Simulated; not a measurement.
# LuB2Co3, a composed functional: a self-consistent calculation at fixed positions

Program: an electronic-structure code (development build), plane waves with its own PAW datasets. The cell is strained, with displaced atoms. It was generated, and needn't be a real material.

## Input

Lengths are in Å, energies in eV and positions fractional. Keys for the starting density, mixing and convergence are left out.

```yaml
crystal:
  lattice:
    - [4.964282, -0.005486, 0.056562]
    - [-2.486892, 4.294805, -0.017687]
    - [0.034617, 0.007487, 3.173846]
  atoms:
    - { symbol: Lu, position: [0.001832, 0.996763, 0.98852] }
    - { symbol: B, position: [0.345152, 0.671286, 0.986509] }
    - { symbol: B, position: [0.663944, 0.336054, 0.00154] }
    - { symbol: Co, position: [0.490139, 0.999923, 0.507029], spin: 3.0 }
    - { symbol: Co, position: [0.511914, 0.507506, 0.504587], spin: -3.0 }
    - { symbol: Co, position: [0.995828, 0.495395, 0.500613], spin: 3.0 }
kpoints:
  mp_grid: { grid: [4, 4, 6], shift: [0, 0, 0] }
magnetization:
  spin_polarized: true
scf:
  occupations: { method: methfessel_paxton, width: 0.0162 }
hamiltonian:
  pseudopotentials: { kind: paw }
  xc:
    exchange: pbe
    correlation: pbe
    exx: { coeff: 0.108, omega: 0.205 }
basis:
  ecutwfc: 420
```

## Result

- Free energy: -30421.9161 eV per cell, -5070.3193 eV per atom (its zero depends on the PAW datasets)
- Energy extrapolated to zero smearing: -30421.9161 eV per cell
- Valence electrons: 82
- k-points at the start of the run: 52
- Spin: collinear
- Total spin moment of the cell: about 0.5 μB

Electrons near each atom are the smooth valence density's integral over a sphere (radii in Å: Lu 1.40, B 1.15, Co 1.39). The spheres may overlap, only waves up to 11 Å⁻¹ are summed, and the values aren't ionic charges. The spin moments are the program's own, from other spheres that don't overlap.

| Atom | Electrons | Spin moment, μB |
|---|---|---|
| Lu 1 | 22.95 | -0.05 |
| B 2 | 2.86 | -0.02 |
| B 3 | 2.88 | -0.03 |
| Co 4 | 17.26 | 0.77 |
| Co 5 | 17.30 | -0.80 |
| Co 6 | 17.21 | 0.80 |

Long-wave Fourier components of the smooth valence density, as its integral over the cell times exp(-iG·r), in electrons:

| h k l | d, Å | Re | Im |
|---|---|---|---|
| 1 -1 0 | 4.301 | 3.92 | -1.91 |
| 1 0 0 | 4.293 | 3.66 | 0.40 |
| 0 1 0 | 4.292 | 3.79 | 0.74 |
| 0 0 1 | 3.173 | -18.3 | 2.42 |
| 1 0 1 | 2.579 | 26.0 | -0.33 |
| 1 -1 1 | 2.574 | 26.1 | 1.37 |
| 0 1 1 | 2.558 | 25.8 | 1.33 |
| 0 1 -1 | 2.546 | 26.0 | -1.10 |
| 1 -1 -1 | 2.533 | 25.8 | -0.34 |
| 1 0 -1 | 2.526 | 25.5 | -0.85 |
| 2 -1 0 | 2.482 | 5.56 | 1.55 |
| 1 -2 0 | 2.481 | 5.61 | -2.01 |
| 1 1 0 | 2.477 | 5.56 | -2.67 |
| 2 -2 0 | 2.151 | 42.9 | -0.22 |

This state isn't known to be the ground state.
